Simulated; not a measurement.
# W2OY, r2SCAN: a self-consistent calculation at fixed positions

Program: an electronic-structure code (development build), plane waves with its own PAW datasets. The system is an isolated atom, molecule or cluster in a periodic box.

## Input

Lengths are in Å, energies in eV and positions fractional. Keys for the starting density, mixing and convergence are left out.

```yaml
crystal:
  lattice:
    - [13.973487, 0.0, 0.0]
    - [0.0, 13.973487, 0.0]
    - [0.0, 0.0, 13.973487]
  atoms:
    - { symbol: W, position: [0.385750575, 0.476455474, 0.411687837] }
    - { symbol: W, position: [0.527392709, 0.387292294, 0.571362392] }
    - { symbol: O, position: [0.5, 0.5, 0.5] }
    - { symbol: "Y", position: [0.601812176, 0.621555315, 0.517110281] }
kpoints:
  mp_grid: { grid: [1, 1, 1], shift: [0.0, 0.0, 0.0] }
magnetization:
  spin_polarized: false
scf:
  occupations: { method: gaussian, width: 0.0363 }
  lower_state_search: "off"
hamiltonian:
  pseudopotentials: { kind: paw }
  xc: r2scan
basis:
  ecutwfc: 500
```

## Result

- Free energy: -25203.7514 eV per cell, -6300.9378 eV per atom (its zero depends on the PAW datasets)
- Energy extrapolated to zero smearing: -25203.7411 eV per cell
- Valence electrons: 45
- k-points at the start of the run: 1
- Spin: not polarised

Electrons near each atom are the smooth valence density's integral over a sphere (radii in Å: W 1.40, O 0.95, Y 1.40). The spheres may overlap, only waves up to 11 Å⁻¹ are summed, and the values aren't ionic charges.

| Atom | Electrons |
|---|---|
| W 1 | 11.97 |
| W 2 | 12.18 |
| O 3 | 5.77 |
| Y 4 | 8.62 |

Long-wave Fourier components of the smooth valence density, as its integral over the cell times exp(-iG·r), in electrons:

| h k l | d, Å | Re | Im |
|---|---|---|---|
| 0 0 1 | 13.973 | -39.9 | -0.20 |
| 0 1 0 | 13.973 | -37.2 | -3.67 |
| 1 0 0 | 13.973 | -37.8 | -0.48 |
| 0 1 1 | 9.881 | 34.8 | 4.23 |
| 0 1 -1 | 9.881 | 31.1 | 0.95 |
| 1 0 1 | 9.881 | 27.7 | -1.60 |
| 1 0 -1 | 9.881 | 39.7 | 0.65 |
| 1 1 0 | 9.881 | 27.3 | 6.80 |
| 1 -1 0 | 9.881 | 35.0 | -1.81 |
| 1 1 1 | 8.068 | -20.9 | -4.23 |
| 1 1 -1 | 8.068 | -27.4 | -5.25 |
| 1 -1 1 | 8.068 | -23.8 | 0.81 |
| 1 -1 -1 | 8.068 | -38.8 | 2.87 |
| 0 0 2 | 6.987 | 27.6 | -0.46 |

This state isn't known to be the ground state.
